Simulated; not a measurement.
# Dy2Cr2O8, PBE: a self-consistent calculation at fixed positions

Program: an electronic-structure code (development build), plane waves with its own PAW datasets. The cell matches entry 1008138 of the Crystallography Open Database, at 0.971 times its volume per atom.

## Input

Lengths are in Å, energies in eV and positions fractional. Keys for the starting density, mixing and convergence are left out.

```yaml
crystal:
  lattice:
    - [-3.536142, 3.536142, 3.105943]
    - [3.536142, -3.536142, 3.105943]
    - [3.536142, 3.536142, -3.105943]
  atoms:
    - { symbol: Dy, position: [0.0, 0.0, 0.0] }
    - { symbol: Dy, position: [0.75, 0.25, 0.5] }
    - { symbol: Cr, position: [0.5, 0.5, 0.0] }
    - { symbol: Cr, position: [0.25, 0.75, 0.5] }
    - { symbol: O, position: [0.514, 0.332, 0.182] }
    - { symbol: O, position: [0.082, 0.4, 0.318] }
    - { symbol: O, position: [0.15, 0.332, 0.818] }
    - { symbol: O, position: [0.082, 0.764, 0.682] }
    - { symbol: O, position: [0.236, 0.918, 0.318] }
    - { symbol: O, position: [0.668, 0.486, 0.818] }
    - { symbol: O, position: [0.6, 0.918, 0.682] }
    - { symbol: O, position: [0.668, 0.85, 0.182] }
kpoints:
  mp_grid: { grid: [4, 4, 4], shift: [0.5, 0.5, 0.5] }
magnetization:
  spin_polarized: false
scf:
  occupations: { method: cold, width: 0.0431 }
  lower_state_search: "off"
hamiltonian:
  pseudopotentials: { kind: paw }
  xc: pbe
basis:
  ecutwfc: 420
```

## Result

- Free energy: -32507.8693 eV per cell, -2708.9891 eV per atom (its zero depends on the PAW datasets)
- Energy extrapolated to zero smearing: -32507.8681 eV per cell
- Valence electrons: 116
- k-points at the start of the run: 11
- Spin: not polarised

Electrons near each atom are the smooth valence density's integral over a sphere (radii in Å: Dy 1.40, Cr 1.40, O 0.95). The spheres may overlap, only waves up to 11 Å⁻¹ are summed, and the values aren't ionic charges.

| Atom | Electrons |
|---|---|
| Dy 1 | 17.98 |
| Dy 2 | 17.98 |
| Cr 3 | 16.76 |
| Cr 4 | 16.76 |
| O 5 | 5.75 |
| O 6 | 5.75 |
| O 7 | 5.75 |
| O 8 | 5.75 |
| O 9 | 5.75 |
| O 10 | 5.75 |
| O 11 | 5.75 |
| O 12 | 5.75 |

Long-wave Fourier components of the smooth valence density, as its integral over the cell times exp(-iG·r), in electrons:

| h k l | d, Å | Re | Im |
|---|---|---|---|
| 0 1 0 | 4.667 | 2.57 | -2.57 |
| 0 1 -1 | 4.667 | 2.57 | 2.57 |
| 1 0 0 | 4.667 | 2.57 | 2.57 |
| 1 0 -1 | 4.667 | 2.57 | -2.57 |
| 1 -1 1 | 3.536 | 54.9 | 0.00 |
| 1 -1 -1 | 3.536 | 54.9 | 0.00 |
| 0 1 1 | 2.818 | -3.67 | -3.67 |
| 0 1 -2 | 2.818 | -3.67 | 3.67 |
| 1 0 1 | 2.818 | -3.67 | 3.67 |
| 1 0 -2 | 2.818 | -3.67 | -3.67 |
| 1 -2 0 | 2.818 | -3.67 | 3.67 |
| 1 -2 1 | 2.818 | -3.67 | -3.67 |
| 2 -1 0 | 2.818 | -3.67 | 3.67 |
| 2 -1 -1 | 2.818 | -3.67 | -3.67 |

A later search on this cell and these settings reached a state 4.9 meV per atom lower, so the state above isn't the ground state.
